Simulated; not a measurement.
# F6CrHg, PBE +U: a self-consistent calculation at fixed positions

Program: an electronic-structure code (development build), plane waves with its own PAW datasets. The cell is strained, with displaced atoms. It was generated, and needn't be a real material.

## Input

Lengths are in Å, energies in eV and positions fractional. Keys for the starting density, mixing and convergence are left out.

```yaml
crystal:
  lattice:
    - [5.140439, -0.054463, 0.018767]
    - [-2.617386, 4.457237, 0.026198]
    - [0.048846, -2.915236, 4.777578]
  atoms:
    - { symbol: F, position: [0.281349, 0.877571, 0.81527] }
    - { symbol: F, position: [0.935472, 0.151808, 0.78632] }
    - { symbol: F, position: [0.59134, 0.565788, 0.798865] }
    - { symbol: F, position: [0.787331, 0.200246, 0.198488] }
    - { symbol: F, position: [0.144489, 0.894682, 0.242961] }
    - { symbol: F, position: [0.396614, 0.4745, 0.228386] }
    - { symbol: Cr, position: [0.001647, 0.027599, 0.006357] }
    - { symbol: Hg, position: [0.517694, 0.022966, 0.505765] }
kpoints:
  mp_grid: { grid: [4, 5, 4], shift: [0.0, 0.0, 0.0] }
magnetization:
  spin_polarized: true
scf:
  occupations: { method: tetrahedron }
hamiltonian:
  pseudopotentials: { kind: paw }
  xc: pbe
  hubbard:
    projectors: all-electron-ortho-atomic
    sites: [{ species: Cr, l: d, u_eff: 5.05 }]
basis:
  ecutwfc: 420
```

## Result

- Free energy: -22036.1175 eV per cell, -2754.5147 eV per atom (its zero depends on the PAW datasets)
- Valence electrons: 76
- k-points at the start of the run: 42
- Spin: collinear
- Total spin moment of the cell: about 2.0 μB

Electrons near each atom are the smooth valence density's integral over a sphere (radii in Å: F 0.96, Cr 1.40, Hg 1.40). The spheres may overlap, only waves up to 11 Å⁻¹ are summed, and the values aren't ionic charges. The spin moments are the program's own, from other spheres that don't overlap.

| Atom | Electrons | Spin moment, μB |
|---|---|---|
| F 1 | 6.65 | -0.06 |
| F 2 | 6.74 | -0.04 |
| F 3 | 6.65 | -0.06 |
| F 4 | 6.69 | -0.04 |
| F 5 | 6.71 | -0.04 |
| F 6 | 6.68 | -0.05 |
| Cr 7 | 14.36 | 1.77 |
| Hg 8 | 18.42 | -0.04 |

Eigenvalues of the Hubbard occupation matrices (spin up; spin down):

- Cr 7 3d: 0.34 0.36 0.41 0.97 0.97; 0.10 0.10 0.14 0.25 0.26

Long-wave Fourier components of the smooth valence density, as its integral over the cell times exp(-iG·r), in electrons:

| h k l | d, Å | Re | Im |
|---|---|---|---|
| 0 0 1 | 4.801 | 4.28 | -0.47 |
| 1 -1 0 | 4.286 | -2.22 | 2.68 |
| 1 0 0 | 4.229 | -4.94 | -1.37 |
| 0 1 -1 | 4.214 | 0.51 | -1.83 |
| 1 -1 1 | 3.806 | 22.0 | 3.96 |
| 0 1 0 | 3.800 | 27.3 | -5.10 |
| 1 0 -1 | 3.734 | 26.5 | 0.38 |
| 1 -1 -1 | 2.810 | 21.2 | 1.57 |
| 1 0 1 | 2.808 | 17.2 | -2.60 |
| 0 1 -2 | 2.772 | 23.3 | -1.86 |
| 1 -2 1 | 2.584 | 0.80 | 2.29 |
| 2 -1 0 | 2.570 | 2.85 | 2.09 |
| 1 1 -1 | 2.537 | 10.6 | -2.80 |
| 0 1 1 | 2.433 | -5.05 | 0.98 |

This state isn't known to be the ground state.
